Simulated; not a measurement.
# SnAuCd2Se4, a composed functional: a self-consistent calculation at fixed positions

Program: an electronic-structure code (development build), plane waves with its own PAW datasets. The cell is a known structure type with other elements put in, at an estimated volume, with no exact symmetry. It was generated, and needn't be a real material.

## Input

Lengths are in Å, energies in eV and positions fractional. Keys for the starting density, mixing and convergence are left out.

```yaml
crystal:
  lattice:
    - [-3.54560324, 3.68282484, 3.20868003]
    - [3.7030665, -3.81779814, 3.5481771]
    - [3.63395108, 3.906145, -3.36537379]
  atoms:
    - { symbol: Sn, position: [0.500295, 0.492779, 0.006262] }
    - { symbol: Au, position: [0.002216, 0.002292, 0.998365] }
    - { symbol: Cd, position: [0.493737, 0.999978, 0.480443] }
    - { symbol: Cd, position: [0.000617, 0.511451, 0.511994] }
    - { symbol: Se, position: [0.561337, 0.550633, 0.643612] }
    - { symbol: Se, position: [0.425729, 0.086519, 0.985915] }
    - { symbol: Se, position: [0.898292, 0.894194, 0.329685] }
    - { symbol: Se, position: [0.106519, 0.418208, 0.016751] }
kpoints:
  mp_grid: { grid: [4, 4, 4], shift: [0.5, 0.5, 0.5] }
magnetization:
  spin_polarized: false
scf:
  occupations: { method: fermi_dirac }
  lower_state_search: "off"
hamiltonian:
  pseudopotentials: { kind: paw }
  xc: { exchange: { rpw86: 0.2, b88: 0.8 }, correlation: pbe }
basis:
  ecutwfc: 420
```

## Result

- Free energy: -57743.7433 eV per cell, -7217.9679 eV per atom (its zero depends on the PAW datasets)
- Energy extrapolated to zero smearing: -57743.6893 eV per cell
- Valence electrons: 137
- k-points at the start of the run: 32
- Spin: not polarised

Electrons near each atom are the smooth valence density's integral over a sphere (radii in Å: Sn 1.40, Au 1.40, Cd 1.40, Se 1.40). The spheres may overlap, only waves up to 11 Å⁻¹ are summed, and the values aren't ionic charges.

| Atom | Electrons |
|---|---|
| Sn 1 | 12.74 |
| Au 2 | 18.04 |
| Cd 3 | 18.53 |
| Cd 4 | 18.54 |
| Se 5 | 15.01 |
| Se 6 | 15.18 |
| Se 7 | 15.13 |
| Se 8 | 15.31 |

Long-wave Fourier components of the smooth valence density, as its integral over the cell times exp(-iG·r), in electrons:

| h k l | d, Å | Re | Im |
|---|---|---|---|
| 0 0 1 | 5.337 | 5.46 | -2.61 |
| 1 -1 0 | 5.205 | 7.99 | -2.55 |
| 0 1 -1 | 5.147 | 3.64 | -2.30 |
| 0 1 0 | 5.089 | 2.33 | -0.60 |
| 1 0 0 | 4.939 | 1.56 | -2.27 |
| 1 0 -1 | 4.847 | 3.00 | -3.29 |
| 1 -1 1 | 3.791 | 31.6 | 2.05 |
| 1 -1 -1 | 3.664 | 26.0 | 3.52 |
| 1 1 -1 | 3.373 | 4.37 | -3.46 |
| 1 -2 1 | 3.061 | 0.35 | -29.8 |
| 0 1 -2 | 3.056 | 3.46 | -42.3 |
| 1 0 1 | 3.020 | 6.57 | -31.2 |
| 0 1 1 | 3.019 | 8.88 | -33.9 |
| 1 -2 0 | 3.014 | -0.18 | -29.2 |

This state isn't known to be the ground state.
